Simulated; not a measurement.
# Mn2N2, PBEsol: a self-consistent calculation at fixed positions

Program: an electronic-structure code (development build), plane waves with its own PAW datasets. The cell is a known structure type with other elements put in, at an estimated volume. It was generated, and needn't be a real material.

## Input

Lengths are in Å, energies in eV and positions fractional. Keys for the starting density, mixing and convergence are left out.

```yaml
crystal:
  lattice:
    - [1.864887, 1.864887, 3.729774]
    - [3.729774, 1.864887, 1.864887]
    - [1.864887, 3.729774, 1.864887]
  atoms:
    - { symbol: Mn, position: [0.25, 0.25, 0.25], spin: 4.5 }
    - { symbol: Mn, position: [0.75, 0.75, 0.75], spin: -4.5 }
    - { symbol: "N", position: [0.0, 0.0, 0.0] }
    - { symbol: "N", position: [0.5, 0.5, 0.5] }
kpoints:
  mp_grid: { grid: [8, 8, 8], shift: [0.5, 0.5, 0.5] }
magnetization:
  spin_polarized: true
scf:
  occupations: { method: fermi_dirac }
hamiltonian:
  pseudopotentials: { kind: paw }
  xc: pbesol
basis:
  ecutwfc: 420
```

## Result

- Free energy: -8493.7393 eV per cell, -2123.4348 eV per atom (its zero depends on the PAW datasets)
- Energy extrapolated to zero smearing: -8493.6764 eV per cell
- Valence electrons: 40
- k-points at the start of the run: 60
- Spin: collinear
- Total spin moment of the cell: about 0.0 μB

Electrons near each atom are the smooth valence density's integral over a sphere (radii in Å: Mn 1.40, N 1.02). The spheres may overlap, only waves up to 11 Å⁻¹ are summed, and the values aren't ionic charges. The spin moments are the program's own, from other spheres that don't overlap.

| Atom | Electrons | Spin moment, μB |
|---|---|---|
| Mn 1 | 17.20 | 1.07 |
| Mn 2 | 17.20 | -1.07 |
| N 3 | 5.49 | 0.00 |
| N 4 | 5.49 | 0.00 |

Long-wave Fourier components of the smooth valence density, as its integral over the cell times exp(-iG·r), in electrons:

| h k l | d, Å | Re | Im |
|---|---|---|---|
| 0 1 1 | 2.153 | -11.4 | 0.00 |
| 1 0 1 | 2.153 | -11.4 | 0.00 |
| 1 1 0 | 2.153 | -11.4 | 0.00 |
| 2 2 2 | 2.153 | -11.4 | 0.00 |
| 1 1 2 | 1.865 | 17.6 | 0.00 |
| 1 2 1 | 1.865 | 17.6 | 0.00 |
| 2 1 1 | 1.865 | 17.6 | 0.00 |
| 0 1 -1 | 1.319 | 9.63 | 0.00 |
| 1 0 -1 | 1.319 | 9.63 | 0.00 |
| 1 -1 0 | 1.319 | 9.63 | 0.00 |
| 2 3 3 | 1.319 | 9.64 | 0.00 |
| 3 2 3 | 1.319 | 9.64 | 0.00 |
| 3 3 2 | 1.319 | 9.64 | 0.00 |
| 0 0 2 | 1.125 | -5.05 | 0.00 |

This state isn't known to be the ground state.
